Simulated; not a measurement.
# Cl6Ga2, r2SCAN: a self-consistent calculation at fixed positions

Program: an electronic-structure code (development build), plane waves with its own PAW datasets. The cell matches entry 8103997 of the Crystallography Open Database, at 0.981 times its volume per atom.

## Input

Lengths are in Å, energies in eV and positions fractional. Keys for the starting density, mixing and convergence are left out.

```yaml
crystal:
  lattice:
    - [0.0, 6.811001, 0.0]
    - [5.935656, -3.405501, 0.0]
    - [-1.849085, 3.405501, -5.689158]
  atoms:
    - { symbol: Cl, position: [0.7369, 0.0, 0.0] }
    - { symbol: Cl, position: [0.2631, 0.0, 0.0] }
    - { symbol: Cl, position: [0.30765, 0.1744, 0.5591] }
    - { symbol: Cl, position: [0.69235, 0.8256, 0.4409] }
    - { symbol: Cl, position: [0.17873, 0.55276, 0.1953] }
    - { symbol: Cl, position: [0.82127, 0.44724, 0.8047] }
    - { symbol: Ga, position: [0.34131, 0.91264, 0.23002] }
    - { symbol: Ga, position: [0.65869, 0.08736, 0.76998] }
kpoints:
  mp_grid: { grid: [3, 3, 3], shift: [0.0, 0.5, 0.5] }
magnetization:
  spin_polarized: false
scf:
  occupations: { method: gaussian, width: 0.0489 }
  lower_state_search: "off"
hamiltonian:
  pseudopotentials: { kind: paw }
  xc: r2scan
basis:
  ecutwfc: 500
```

## Result

- Free energy: -14092.1147 eV per cell, -1761.5143 eV per atom (its zero depends on the PAW datasets)
- Energy extrapolated to zero smearing: -14092.1147 eV per cell
- Valence electrons: 68
- k-points at the start of the run: 10
- Spin: not polarised

Electrons near each atom are the smooth valence density's integral over a sphere (radii in Å: Cl 1.28, Ga 1.40). The spheres may overlap, only waves up to 11 Å⁻¹ are summed, and the values aren't ionic charges.

| Atom | Electrons |
|---|---|
| Cl 1 | 6.27 |
| Cl 2 | 6.27 |
| Cl 3 | 6.28 |
| Cl 4 | 6.28 |
| Cl 5 | 6.28 |
| Cl 6 | 6.28 |
| Ga 7 | 12.52 |
| Ga 8 | 12.52 |

Long-wave Fourier components of the smooth valence density, as its integral over the cell times exp(-iG·r), in electrons:

| h k l | d, Å | Re | Im |
|---|---|---|---|
| 0 0 1 | 5.689 | 7.32 | 0.00 |
| 0 1 0 | 5.645 | 24.8 | 0.00 |
| 1 0 0 | 5.563 | -12.2 | 0.00 |
| 1 -1 1 | 5.563 | -12.2 | 0.00 |
| 1 0 1 | 4.883 | -20.9 | 0.00 |
| 1 -1 0 | 4.883 | -20.9 | 0.00 |
| 0 1 -1 | 4.821 | -13.0 | 0.00 |
| 0 1 1 | 3.502 | 19.3 | 0.00 |
| 1 0 -1 | 3.441 | 22.1 | 0.00 |
| 1 -1 2 | 3.441 | 22.1 | 0.00 |
| 1 -2 1 | 3.421 | -10.2 | 0.00 |
| 1 1 0 | 3.421 | -10.2 | 0.00 |
| 2 -1 1 | 3.405 | 27.3 | 0.00 |
| 1 -1 -1 | 2.970 | -7.38 | 0.00 |

This state isn't known to be the ground state.
